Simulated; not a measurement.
# KScO2, PBE: a self-consistent calculation at fixed positions

Program: an electronic-structure code (development build), plane waves with its own PAW datasets. The cell is a known structure type with other elements put in, at an estimated volume. It was generated, and needn't be a real material.

## Input

Lengths are in Å, energies in eV and positions fractional. Keys for the starting density, mixing and convergence are left out.

```yaml
crystal:
  lattice:
    - [3.430213, 0.0, 0.0]
    - [-1.715107, 2.970656, 0.0]
    - [0.0, -1.980434, 5.875925]
  atoms:
    - { symbol: K, position: [0.5, 0.0, 0.5] }
    - { symbol: Sc, position: [0.0, 0.0, 0.0] }
    - { symbol: O, position: [0.262, 0.524, 0.786] }
    - { symbol: O, position: [0.738, 0.476, 0.214] }
kpoints:
  mp_grid: { grid: [6, 6, 3], shift: [0.0, 0.5, 0.5] }
magnetization:
  spin_polarized: false
scf:
  occupations: { method: fermi_dirac }
  lower_state_search: "off"
hamiltonian:
  pseudopotentials: { kind: paw }
  xc: pbe
basis:
  ecutwfc: 420
```

## Result

- Free energy: -4813.5719 eV per cell, -1203.3930 eV per atom (its zero depends on the PAW datasets)
- Energy extrapolated to zero smearing: -4813.5719 eV per cell
- Valence electrons: 32
- k-points at the start of the run: 33
- Spin: not polarised

Electrons near each atom are the smooth valence density's integral over a sphere (radii in Å: K 1.40, Sc 1.40, O 0.95). The spheres may overlap, only waves up to 11 Å⁻¹ are summed, and the values aren't ionic charges.

| Atom | Electrons |
|---|---|
| K 1 | 7.99 |
| Sc 2 | 9.39 |
| O 3 | 5.60 |
| O 4 | 5.60 |

Long-wave Fourier components of the smooth valence density, as its integral over the cell times exp(-iG·r), in electrons:

| h k l | d, Å | Re | Im |
|---|---|---|---|
| 0 0 1 | 5.876 | 4.16 | 0.00 |
| 0 0 2 | 2.938 | 3.07 | 0.00 |
| 0 1 -1 | 2.929 | 0.43 | 0.00 |
| 1 0 0 | 2.929 | 0.43 | 0.00 |
| 1 -1 0 | 2.929 | 0.43 | 0.00 |
| 0 1 0 | 2.815 | 2.08 | 0.00 |
| 1 0 -1 | 2.815 | 2.08 | 0.00 |
| 1 -1 1 | 2.815 | 2.08 | 0.00 |
| 0 1 -2 | 2.463 | 16.8 | 0.00 |
| 1 0 1 | 2.463 | 16.8 | 0.00 |
| 1 -1 -1 | 2.463 | 16.8 | 0.00 |
| 0 1 1 | 2.272 | -1.48 | 0.00 |
| 1 0 -2 | 2.272 | -1.48 | 0.00 |
| 1 -1 2 | 2.272 | -1.48 | 0.00 |

This state isn't known to be the ground state.
